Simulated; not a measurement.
# Cu2Sc2O4, PBE +U: a self-consistent calculation at fixed positions

Program: an electronic-structure code (development build), plane waves with its own PAW datasets. The cell matches entry 4000161 of the Crystallography Open Database, at 0.979 times its volume per atom.

## Input

Lengths are in Å, energies in eV and positions fractional. Keys for the starting density, mixing and convergence are left out.

```yaml
crystal:
  lattice:
    - [3.1942681, 0.0, 0.0]
    - [-1.59713405, 2.76631382, 0.0]
    - [0.0, 0.0, 11.32335428]
  atoms:
    - { symbol: Cu, position: [0.3333, 0.6667, 0.25] }
    - { symbol: Cu, position: [0.6666, 0.3333, 0.75] }
    - { symbol: Sc, position: [0.0, 0.0, 0.0] }
    - { symbol: Sc, position: [0.0, 0.0, 0.5] }
    - { symbol: O, position: [0.3333, 0.6667, 0.0895] }
    - { symbol: O, position: [0.6666, 0.3333, 0.5895] }
    - { symbol: O, position: [0.3333, 0.6667, 0.4105] }
    - { symbol: O, position: [0.6667, 0.3334, 0.9105] }
kpoints:
  mp_grid: { grid: [6, 6, 2], shift: [0.0, 0.0, 0.0] }
magnetization:
  spin_polarized: false
scf:
  occupations: { method: fermi_dirac, width: 0.0136 }
hamiltonian:
  pseudopotentials: { kind: paw }
  xc: pbe
  hubbard:
    projectors: all-electron-ortho-atomic
    sites: [{ species: Cu, l: d, u_eff: 2.97 }]
basis:
  ecutwfc: 420
```

## Result

- Free energy: -19799.8553 eV per cell, -2474.9819 eV per atom (its zero depends on the PAW datasets)
- Energy extrapolated to zero smearing: -19799.8553 eV per cell
- Valence electrons: 84
- k-points at the start of the run: 40
- Spin: not polarised

Electrons near each atom are the smooth valence density's integral over a sphere (radii in Å: Cu 1.40, Sc 1.40, O 0.95). The spheres may overlap, only waves up to 11 Å⁻¹ are summed, and the values aren't ionic charges.

| Atom | Electrons |
|---|---|
| Cu 1 | 19.11 |
| Cu 2 | 19.11 |
| Sc 3 | 10.06 |
| Sc 4 | 10.06 |
| O 5 | 5.79 |
| O 6 | 5.79 |
| O 7 | 5.79 |
| O 8 | 5.79 |

Eigenvalues of the Hubbard occupation matrices (for one spin):

- Cu 1 3d: 0.87 0.99 0.99 1.00 1.00
- Cu 2 3d: 0.87 0.99 0.99 1.00 1.00

Long-wave Fourier components of the smooth valence density, as its integral over the cell times exp(-iG·r), in electrons:

| h k l | d, Å | Re | Im |
|---|---|---|---|
| 0 0 2 | 5.662 | -7.14 | 0.00 |
| 0 0 4 | 2.831 | 29.7 | 0.00 |
| 1 0 0 | 2.766 | -10.8 | -0.01 |
| 1 -1 0 | 2.766 | -10.8 | -0.01 |
| 0 1 0 | 2.766 | -10.8 | 0.00 |
| 1 0 1 | 2.687 | -31.6 | -0.01 |
| 1 0 -1 | 2.687 | 31.6 | 0.01 |
| 1 -1 1 | 2.687 | 31.6 | 0.01 |
| 1 -1 -1 | 2.687 | -31.6 | -0.01 |
| 0 1 1 | 2.687 | 31.6 | 0.00 |
| 0 1 -1 | 2.687 | -31.6 | 0.00 |
| 1 0 2 | 2.486 | 20.4 | 0.01 |
| 1 0 -2 | 2.486 | 20.4 | 0.00 |
| 1 -1 2 | 2.486 | 20.4 | 0.00 |

This state isn't known to be the ground state.
